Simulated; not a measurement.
# Nd2Cu2As4, PBE: a self-consistent calculation at fixed positions

Program: an electronic-structure code (development build), plane waves with its own PAW datasets. The cell is a slab in vacuum. It was generated, and needn't be a real material.

## Input

Lengths are in Å, energies in eV and positions fractional. Keys for the starting density, mixing and convergence are left out.

```yaml
crystal:
  lattice:
    - [3.831907, 0.0, 0.0]
    - [-0.072143, 9.839869, 0.0]
    - [0.0, 0.0, 11.766491]
  atoms:
    - { symbol: Nd, position: [0.751709, 0.241342, 0.078731] }
    - { symbol: Nd, position: [0.235586, 0.759016, 0.242661] }
    - { symbol: Cu, position: [0.246813, 0.504841, 0.085445] }
    - { symbol: Cu, position: [0.771273, 0.487941, 0.245548] }
    - { symbol: As, position: [0.230653, 0.995456, 0.077493] }
    - { symbol: As, position: [0.759491, 0.994844, 0.247083] }
    - { symbol: As, position: [0.274904, 0.343403, 0.242855] }
    - { symbol: As, position: [0.745453, 0.662219, 0.080057] }
kpoints:
  mp_grid: { grid: [5, 2, 1], shift: [0.0, 0.0, 0.0] }
magnetization:
  spin_polarized: false
scf:
  occupations: { method: fermi_dirac }
  lower_state_search: "off"
hamiltonian:
  pseudopotentials: { kind: paw }
  xc: pbe
basis:
  ecutwfc: 420
```

## Result

- Free energy: -47334.9428 eV per cell, -5916.8679 eV per atom (its zero depends on the PAW datasets)
- Energy extrapolated to zero smearing: -47334.3195 eV per cell
- Valence electrons: 126
- k-points at the start of the run: 6
- Spin: not polarised

Electrons near each atom are the smooth valence density's integral over a sphere (radii in Å: Nd 1.40, Cu 1.40, As 1.40). The spheres may overlap, only waves up to 11 Å⁻¹ are summed, and the values aren't ionic charges.

| Atom | Electrons |
|---|---|
| Nd 1 | 11.58 |
| Nd 2 | 11.60 |
| Cu 3 | 18.60 |
| Cu 4 | 18.61 |
| As 5 | 13.87 |
| As 6 | 13.89 |
| As 7 | 14.16 |
| As 8 | 14.09 |

Long-wave Fourier components of the smooth valence density, as its integral over the cell times exp(-iG·r), in electrons:

| h k l | d, Å | Re | Im |
|---|---|---|---|
| 0 0 1 | 11.767 | 55.3 | -90.5 |
| 0 1 0 | 9.840 | -22.2 | 0.32 |
| 0 1 1 | 7.548 | -9.83 | 18.0 |
| 0 1 -1 | 7.548 | -9.43 | -16.1 |
| 0 0 2 | 5.883 | -26.3 | -51.0 |
| 0 1 2 | 5.050 | 7.83 | 12.7 |
| 0 1 -2 | 5.050 | 5.14 | -8.78 |
| 0 2 0 | 4.920 | 28.5 | 3.50 |
| 0 2 1 | 4.539 | 21.7 | -31.7 |
| 0 2 -1 | 4.539 | 2.08 | 11.2 |
| 0 0 3 | 3.922 | -2.99 | -0.14 |
| 1 0 0 | 3.832 | 3.28 | 0.08 |
| 0 2 2 | 3.774 | -16.1 | -32.6 |
| 0 2 -2 | 3.774 | 0.92 | -8.83 |

This state isn't known to be the ground state.
